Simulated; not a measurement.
# Pt4Au2S6, PBE: a self-consistent calculation at fixed positions

Program: an electronic-structure code (development build), plane waves with its own PAW datasets. The cell is a known structure type with other elements put in, then strained and with its atoms displaced. It was generated, and needn't be a real material.

## Input

Lengths are in Å, energies in eV and positions fractional. Keys for the starting density, mixing and convergence are left out.

```yaml
crystal:
  lattice:
    - [6.837482, -0.075489, 0.025165]
    - [-0.075489, 7.122649, -0.109762]
    - [0.018136, -0.079106, 4.982421]
  atoms:
    - { symbol: Pt, position: [0.968488, 0.997488, 0.989507] }
    - { symbol: Pt, position: [0.5222, 0.028176, 0.99599] }
    - { symbol: Pt, position: [0.023861, 0.50465, 0.060564] }
    - { symbol: Pt, position: [0.47445, 0.502062, 0.962102] }
    - { symbol: Au, position: [0.32837, 0.676398, 0.367409] }
    - { symbol: Au, position: [0.701008, 0.338358, 0.653918] }
    - { symbol: S, position: [0.842966, 0.17445, 0.265517] }
    - { symbol: S, position: [0.820963, 0.644254, 0.287468] }
    - { symbol: S, position: [0.357878, 0.23038, 0.243211] }
    - { symbol: S, position: [0.180973, 0.806353, 0.759064] }
    - { symbol: S, position: [0.628786, 0.803964, 0.807383] }
    - { symbol: S, position: [0.161286, 0.346451, 0.741022] }
kpoints:
  mp_grid: { grid: [3, 3, 4], shift: [0.5, 0.0, 0.5] }
magnetization:
  spin_polarized: false
scf:
  occupations: { method: fermi_dirac }
  lower_state_search: "off"
hamiltonian:
  pseudopotentials: { kind: paw }
  xc: pbe
basis:
  ecutwfc: 420
```

## Result

- Free energy: -81796.2302 eV per cell, -6816.3525 eV per atom (its zero depends on the PAW datasets)
- Energy extrapolated to zero smearing: -81796.0774 eV per cell
- Valence electrons: 146
- k-points at the start of the run: 18
- Spin: not polarised

Electrons near each atom are the smooth valence density's integral over a sphere (radii in Å: Pt 1.40, Au 1.40, S 1.32). The spheres may overlap, only waves up to 11 Å⁻¹ are summed, and the values aren't ionic charges.

| Atom | Electrons |
|---|---|
| Pt 1 | 17.16 |
| Pt 2 | 17.37 |
| Pt 3 | 17.33 |
| Pt 4 | 16.97 |
| Au 5 | 17.83 |
| Au 6 | 17.81 |
| S 7 | 5.65 |
| S 8 | 5.49 |
| S 9 | 5.34 |
| S 10 | 5.32 |
| S 11 | 5.76 |
| S 12 | 5.35 |

Long-wave Fourier components of the smooth valence density, as its integral over the cell times exp(-iG·r), in electrons:

| h k l | d, Å | Re | Im |
|---|---|---|---|
| 0 1 0 | 7.119 | -16.7 | -1.32 |
| 1 0 0 | 6.836 | -10.3 | 1.24 |
| 1 -1 0 | 4.984 | -16.1 | 8.82 |
| 0 0 1 | 4.981 | 38.2 | 0.48 |
| 1 1 0 | 4.879 | 23.7 | 7.78 |
| 0 1 -1 | 4.142 | -1.05 | -4.26 |
| 1 0 1 | 4.039 | -8.90 | -5.18 |
| 0 1 1 | 4.022 | 22.6 | -0.31 |
| 1 0 -1 | 4.013 | 18.3 | 7.22 |
| 1 -1 1 | 3.571 | 21.0 | 9.47 |
| 0 2 0 | 3.559 | 22.9 | -3.04 |
| 1 1 -1 | 3.514 | -19.5 | 3.57 |
| 1 -1 -1 | 3.477 | -0.18 | -0.05 |
| 1 1 1 | 3.457 | -11.5 | 20.2 |

This state isn't known to be the ground state.
